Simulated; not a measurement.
# Zr3In, RPBE: a self-consistent calculation at fixed positions

Program: an electronic-structure code (development build), plane waves with its own PAW datasets. The cell is strained, with displaced atoms. It was generated, and needn't be a real material.

## Input

Lengths are in Å, energies in eV and positions fractional. Keys for the starting density, mixing and convergence are left out.

```yaml
crystal:
  lattice:
    - [4.35324, 0.059588, -0.019378]
    - [0.059588, 4.442855, -0.032242]
    - [-0.019378, -0.032242, 4.391006]
  atoms:
    - { symbol: Zr, position: [0.038563, 0.537306, 0.543472] }
    - { symbol: Zr, position: [0.540083, 0.999695, 0.470505] }
    - { symbol: Zr, position: [0.510672, 0.490844, 0.046315] }
    - { symbol: In, position: [0.004684, 0.044172, 0.952718] }
kpoints:
  mp_grid: { grid: [4, 4, 4], shift: [0.5, 0.0, 0.5] }
magnetization:
  spin_polarized: false
scf:
  occupations: { method: fermi_dirac }
  lower_state_search: "off"
hamiltonian:
  pseudopotentials: { kind: paw }
  xc: rpbe
basis:
  ecutwfc: 420
```

## Result

- Free energy: -18178.1504 eV per cell, -4544.5376 eV per atom (its zero depends on the PAW datasets)
- Energy extrapolated to zero smearing: -18178.0909 eV per cell
- Valence electrons: 49
- k-points at the start of the run: 32
- Spin: not polarised

Electrons near each atom are the smooth valence density's integral over a sphere (radii in Å: Zr 1.40, In 1.40). The spheres may overlap, only waves up to 11 Å⁻¹ are summed, and the values aren't ionic charges.

| Atom | Electrons |
|---|---|
| Zr 1 | 10.19 |
| Zr 2 | 10.19 |
| Zr 3 | 10.19 |
| In 4 | 11.77 |

Long-wave Fourier components of the smooth valence density, as its integral over the cell times exp(-iG·r), in electrons:

| h k l | d, Å | Re | Im |
|---|---|---|---|
| 0 1 0 | 4.441 | 1.28 | -1.23 |
| 0 0 1 | 4.391 | 1.09 | 1.20 |
| 1 0 0 | 4.352 | 1.45 | 0.36 |
| 1 1 0 | 3.151 | 2.23 | 1.98 |
| 0 1 -1 | 3.145 | 0.91 | -5.07 |
| 1 0 -1 | 3.104 | 0.88 | -6.68 |
| 0 1 1 | 3.100 | 1.19 | -2.57 |
| 1 0 1 | 3.078 | 2.60 | 6.79 |
| 1 -1 0 | 3.067 | 1.61 | 2.71 |
| 1 1 -1 | 2.580 | 19.2 | -5.36 |
| 1 1 1 | 2.540 | 19.1 | -5.00 |
| 1 -1 1 | 2.519 | 18.8 | -0.22 |
| 1 -1 -1 | 2.510 | 19.6 | -0.30 |
| 0 2 0 | 2.221 | 15.7 | -4.17 |

This state isn't known to be the ground state.
